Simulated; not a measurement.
# Rh4Ce4Ge4, PBE: a self-consistent calculation at fixed positions

Program: an electronic-structure code (development build), plane waves with its own PAW datasets. The cell is strained, with displaced atoms. It was generated, and needn't be a real material.

## Input

Lengths are in Å, energies in eV and positions fractional. Keys for the starting density, mixing and convergence are left out.

```yaml
crystal:
  lattice:
    - [7.183809, 0.122702, 0.068063]
    - [0.07378, 4.394689, -0.019301]
    - [0.065241, -0.030769, 7.168471]
  atoms:
    - { symbol: Rh, position: [0.643368, 0.258703, 0.427211] }
    - { symbol: Rh, position: [0.853916, 0.750888, 0.924746] }
    - { symbol: Rh, position: [0.138865, 0.235971, 0.068945] }
    - { symbol: Rh, position: [0.370605, 0.743651, 0.573866] }
    - { symbol: Ce, position: [0.978181, 0.219679, 0.674543] }
    - { symbol: Ce, position: [0.510712, 0.746348, 0.176794] }
    - { symbol: Ce, position: [0.478775, 0.232171, 0.833696] }
    - { symbol: Ce, position: [0.010941, 0.763182, 0.326268] }
    - { symbol: Ge, position: [0.297848, 0.23792, 0.383583] }
    - { symbol: Ge, position: [0.196559, 0.751311, 0.894095] }
    - { symbol: Ge, position: [0.791486, 0.241588, 0.106477] }
    - { symbol: Ge, position: [0.69845, 0.7443, 0.611426] }
kpoints:
  mp_grid: { grid: [3, 4, 3], shift: [0.0, 0.0, 0.0] }
magnetization:
  spin_polarized: false
scf:
  occupations: { method: fermi_dirac }
  lower_state_search: "off"
hamiltonian:
  pseudopotentials: { kind: paw }
  xc: pbe
basis:
  ecutwfc: 420
```

## Result

- Free energy: -69104.1636 eV per cell, -5758.6803 eV per atom (its zero depends on the PAW datasets)
- Energy extrapolated to zero smearing: -69103.8426 eV per cell
- Valence electrons: 172
- k-points at the start of the run: 19
- Spin: not polarised

Electrons near each atom are the smooth valence density's integral over a sphere (radii in Å: Rh 1.40, Ce 1.40, Ge 1.40). The spheres may overlap, only waves up to 11 Å⁻¹ are summed, and the values aren't ionic charges.

| Atom | Electrons |
|---|---|
| Rh 1 | 16.43 |
| Rh 2 | 16.45 |
| Rh 3 | 16.45 |
| Rh 4 | 16.42 |
| Ce 5 | 9.49 |
| Ce 6 | 9.50 |
| Ce 7 | 9.48 |
| Ce 8 | 9.47 |
| Ge 9 | 13.23 |
| Ge 10 | 13.30 |
| Ge 11 | 13.30 |
| Ge 12 | 13.36 |

Long-wave Fourier components of the smooth valence density, as its integral over the cell times exp(-iG·r), in electrons:

| h k l | d, Å | Re | Im |
|---|---|---|---|
| 1 0 0 | 7.180 | -1.27 | 1.56 |
| 0 0 1 | 7.167 | 1.18 | 0.02 |
| 1 0 1 | 5.121 | 27.6 | -0.82 |
| 1 0 -1 | 5.025 | 29.6 | -1.48 |
| 0 1 0 | 4.393 | 3.89 | 0.25 |
| 1 1 0 | 3.805 | 2.30 | -2.33 |
| 0 1 -1 | 3.761 | 29.5 | -0.67 |
| 0 1 1 | 3.730 | -25.9 | -0.88 |
| 1 -1 0 | 3.692 | 3.21 | -0.95 |
| 2 0 0 | 3.590 | -20.4 | -0.06 |
| 0 0 2 | 3.584 | 24.2 | 1.06 |
| 1 1 1 | 3.364 | -3.70 | 0.95 |
| 1 1 -1 | 3.358 | -3.87 | 2.67 |
| 1 -1 1 | 3.305 | 0.66 | -0.35 |

This state isn't known to be the ground state.
